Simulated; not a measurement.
# Sr2Ge2O6, r2SCAN: a self-consistent calculation at fixed positions

Program: an electronic-structure code (development build), plane waves with its own PAW datasets. The cell is strained, with displaced atoms. It was generated, and needn't be a real material.

## Input

Lengths are in Å, energies in eV and positions fractional. Keys for the starting density, mixing and convergence are left out.

```yaml
crystal:
  lattice:
    - [3.801182, -0.032767, -3.787378]
    - [0.015895, 3.760292, 0.048662]
    - [3.80891, 0.064556, 3.795106]
  atoms:
    - { symbol: Sr, position: [0.990266, 0.010861, 0.997801] }
    - { symbol: Sr, position: [0.523854, 0.018699, 0.521014] }
    - { symbol: Ge, position: [0.001159, 0.52367, 0.541287] }
    - { symbol: Ge, position: [0.500207, 0.485935, 0.02332] }
    - { symbol: O, position: [0.251282, 0.464692, 0.764705] }
    - { symbol: O, position: [0.769339, 0.49773, 0.261596] }
    - { symbol: O, position: [0.997546, 0.005022, 0.504449] }
    - { symbol: O, position: [0.552943, 0.003311, 0.982371] }
    - { symbol: O, position: [0.250918, 0.522998, 0.251044] }
    - { symbol: O, position: [0.733643, 0.505272, 0.771975] }
kpoints:
  mp_grid: { grid: [4, 5, 4], shift: [0.0, 0.0, 0.0] }
magnetization:
  spin_polarized: false
scf:
  occupations: { method: fermi_dirac }
  lower_state_search: "off"
hamiltonian:
  pseudopotentials: { kind: paw }
  xc: r2scan
basis:
  ecutwfc: 500
```

## Result

- Free energy: -19135.2169 eV per cell, -1913.5217 eV per atom (its zero depends on the PAW datasets)
- Energy extrapolated to zero smearing: -19135.2169 eV per cell
- Valence electrons: 84
- k-points at the start of the run: 42
- Spin: not polarised

Electrons near each atom are the smooth valence density's integral over a sphere (radii in Å: Sr 1.40, Ge 1.40, O 0.95). The spheres may overlap, only waves up to 11 Å⁻¹ are summed, and the values aren't ionic charges.

| Atom | Electrons |
|---|---|
| Sr 1 | 8.20 |
| Sr 2 | 8.16 |
| Ge 3 | 14.35 |
| Ge 4 | 14.53 |
| O 5 | 5.85 |
| O 6 | 5.80 |
| O 7 | 5.84 |
| O 8 | 5.85 |
| O 9 | 5.80 |
| O 10 | 5.88 |

Long-wave Fourier components of the smooth valence density, as the integral over the cell of the density times exp(-iG·r), in electrons:

| h k l | d, Å | Re | Im |
|---|---|---|---|
| 0 0 1 | 5.376 | 1.17 | 3.06 |
| 1 0 0 | 5.366 | 0.41 | 3.38 |
| 1 0 1 | 3.805 | -19.2 | 3.07 |
| 1 0 -1 | 3.790 | -18.6 | -0.99 |
| 0 1 0 | 3.759 | -19.2 | -1.02 |
| 0 1 1 | 3.116 | 0.16 | -1.57 |
| 1 -1 0 | 3.097 | 0.68 | 0.13 |
| 1 1 0 | 3.061 | 0.09 | 4.96 |
| 0 1 -1 | 3.046 | -2.00 | -2.44 |
| 1 -1 -1 | 2.704 | 17.2 | 3.73 |
| 0 0 2 | 2.688 | 15.8 | -4.70 |
| 1 1 1 | 2.686 | 16.4 | -5.19 |
| 2 0 0 | 2.683 | 16.4 | -3.04 |
| 1 -1 1 | 2.663 | 17.2 | 0.30 |

This state isn't known to be the ground state.
